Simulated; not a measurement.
# CdNi3N, a composed functional: a self-consistent calculation at fixed positions

Program: an electronic-structure code (development build), plane waves with its own PAW datasets. The cell matches entry 1563188 of the Crystallography Open Database, at 0.967 times its volume per atom.

## Input

Lengths are in Å, energies in eV and positions fractional. Keys for the starting density, mixing and convergence are left out.

```yaml
crystal:
  lattice:
    - [3.80518261, 0.0, 0.0]
    - [0.0, 3.80518261, 0.0]
    - [0.0, 0.0, 3.80518261]
  atoms:
    - { symbol: Cd, position: [0.0, 0.0, 0.0] }
    - { symbol: Ni, position: [0.0, 0.5, 0.5] }
    - { symbol: Ni, position: [0.5, 0.0, 0.5] }
    - { symbol: Ni, position: [0.5, 0.5, 0.0] }
    - { symbol: "N", position: [0.5, 0.5, 0.5] }
kpoints:
  mp_grid: { grid: [5, 5, 5], shift: [0.0, 0.0, 0.0] }
magnetization:
  spin_polarized: false
scf:
  occupations: { method: fermi_dirac }
  lower_state_search: "off"
hamiltonian:
  pseudopotentials: { kind: paw }
  xc:
    exchange: { pbe: { weight: 1.0, kappa: 1.162, mu: 0.1323 } }
    correlation: lda
basis:
  ecutwfc: 420
```

## Result

- Free energy: -26129.8911 eV per cell, -5225.9782 eV per atom (its zero depends on the PAW datasets)
- Energy extrapolated to zero smearing: -26129.8405 eV per cell
- Valence electrons: 79
- k-points at the start of the run: 10
- Spin: not polarised

Electrons near each atom are the smooth valence density's integral over a sphere (radii in Å: Cd 1.40, Ni 1.38, N 1.02). The spheres may overlap, only waves up to 11 Å⁻¹ are summed, and the values aren't ionic charges.

| Atom | Electrons |
|---|---|
| Cd 1 | 19.15 |
| Ni 2 | 18.30 |
| Ni 3 | 18.30 |
| Ni 4 | 18.30 |
| N 5 | 5.13 |

Long-wave Fourier components of the smooth valence density, as its integral over the cell times exp(-iG·r), in electrons:

| h k l | d, Å | Re | Im |
|---|---|---|---|
| 0 0 1 | 3.805 | -3.43 | 0.00 |
| 0 1 0 | 3.805 | -3.43 | 0.00 |
| 1 0 0 | 3.805 | -3.43 | 0.00 |
| 0 1 1 | 2.691 | 2.52 | 0.00 |
| 0 1 -1 | 2.691 | 2.52 | 0.00 |
| 1 0 1 | 2.691 | 2.52 | 0.00 |
| 1 0 -1 | 2.691 | 2.52 | 0.00 |
| 1 1 0 | 2.691 | 2.52 | 0.00 |
| 1 -1 0 | 2.691 | 2.52 | 0.00 |
| 1 1 1 | 2.197 | 41.8 | 0.00 |
| 1 1 -1 | 2.197 | 41.8 | 0.00 |
| 1 -1 1 | 2.197 | 41.8 | 0.00 |
| 1 -1 -1 | 2.197 | 41.8 | 0.00 |
| 0 0 2 | 1.903 | 40.7 | 0.00 |

This state isn't known to be the ground state.
